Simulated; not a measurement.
# Mn2Ti4O8, r2SCAN +U: a self-consistent calculation at fixed positions

Program: an electronic-structure code (development build), plane waves with its own PAW datasets. The cell is a known structure type with other elements put in, at an estimated volume. It was generated, and needn't be a real material.

## Input

Lengths are in Å, energies in eV and positions fractional. Keys for the starting density, mixing and convergence are left out.

```yaml
crystal:
  lattice:
    - [0.0, 4.28678283, 4.28678283]
    - [4.28678283, 0.0, 4.28678283]
    - [4.28678283, 4.28678283, 0.0]
  atoms:
    - { symbol: Mn, position: [0.0, 0.0, 0.0] }
    - { symbol: Mn, position: [0.25, 0.25, 0.25] }
    - { symbol: Ti, position: [0.625, 0.625, 0.625] }
    - { symbol: Ti, position: [0.125, 0.625, 0.625] }
    - { symbol: Ti, position: [0.625, 0.625, 0.125] }
    - { symbol: Ti, position: [0.625, 0.125, 0.625] }
    - { symbol: O, position: [0.3883, 0.3883, 0.3883] }
    - { symbol: O, position: [0.4149, 0.8617, 0.8617] }
    - { symbol: O, position: [0.3883, 0.3883, 0.8351] }
    - { symbol: O, position: [0.8617, 0.4149, 0.8617] }
    - { symbol: O, position: [0.8351, 0.3883, 0.3883] }
    - { symbol: O, position: [0.8617, 0.8617, 0.8617] }
    - { symbol: O, position: [0.3883, 0.8351, 0.3883] }
    - { symbol: O, position: [0.8617, 0.8617, 0.4149] }
kpoints:
  mp_grid: { grid: [4, 4, 4], shift: [0.0, 0.0, 0.0] }
magnetization:
  spin_polarized: false
scf:
  occupations: { method: gaussian, width: 0.1107 }
  lower_state_search: "off"
hamiltonian:
  pseudopotentials: { kind: paw }
  xc: r2scan
  hubbard:
    projectors: all-electron-ortho-atomic
    sites:
      - { species: Mn, l: d, u: 7.18, j: 0.97 }
      - { species: Ti, l: d, u: 6.29, j: 0.91 }
basis:
  ecutwfc: 500
```

## Result

- Free energy: -22358.0445 eV per cell, -1597.0032 eV per atom (its zero depends on the PAW datasets)
- Energy extrapolated to zero smearing: -22357.9946 eV per cell
- Valence electrons: 126
- k-points at the start of the run: 8
- Spin: not polarised

Electrons near each atom are the smooth valence density's integral over a sphere (radii in Å: Mn 1.40, Ti 1.40, O 0.95). The spheres may overlap, only waves up to 11 Å⁻¹ are summed, and the values aren't ionic charges.

| Atom | Electrons |
|---|---|
| Mn 1 | 14.36 |
| Mn 2 | 14.36 |
| Ti 3 | 11.51 |
| Ti 4 | 11.51 |
| Ti 5 | 11.51 |
| Ti 6 | 11.51 |
| O 7 | 5.83 |
| O 8 | 5.83 |
| O 9 | 5.83 |
| O 10 | 5.83 |
| O 11 | 5.83 |
| O 12 | 5.83 |
| O 13 | 5.83 |
| O 14 | 5.83 |

Eigenvalues of the Hubbard occupation matrices (for one spin):

- Mn 1 3d: 0.25 0.25 0.25 0.99 0.99
- Mn 2 3d: 0.25 0.25 0.25 0.99 0.99
- Ti 3 3d: 0.11 0.11 0.22 0.22 0.48
- Ti 4 3d: 0.11 0.11 0.22 0.22 0.48
- Ti 5 3d: 0.11 0.11 0.22 0.22 0.48
- Ti 6 3d: 0.11 0.11 0.22 0.22 0.48

Long-wave Fourier components of the smooth valence density, as its integral over the cell times exp(-iG·r), in electrons:

| h k l | d, Å | Re | Im |
|---|---|---|---|
| 0 0 1 | 4.950 | -4.65 | 4.65 |
| 0 1 0 | 4.950 | -4.65 | 4.65 |
| 1 0 0 | 4.950 | -4.65 | 4.65 |
| 1 1 1 | 4.950 | -4.65 | -4.65 |
| 0 1 -1 | 3.031 | 22.0 | 0.00 |
| 1 0 -1 | 3.031 | 22.0 | 0.00 |
| 1 1 2 | 3.031 | 22.0 | 0.00 |
| 1 2 1 | 3.031 | 22.0 | 0.00 |
| 1 -1 0 | 3.031 | 22.0 | 0.00 |
| 2 1 1 | 3.031 | 22.0 | 0.00 |
| 1 1 -1 | 2.585 | 17.4 | -17.4 |
| 1 2 0 | 2.585 | 17.4 | 17.4 |
| 2 1 0 | 2.585 | 17.4 | 17.4 |
| 2 2 1 | 2.585 | 17.4 | -17.4 |

This state isn't known to be the ground state.
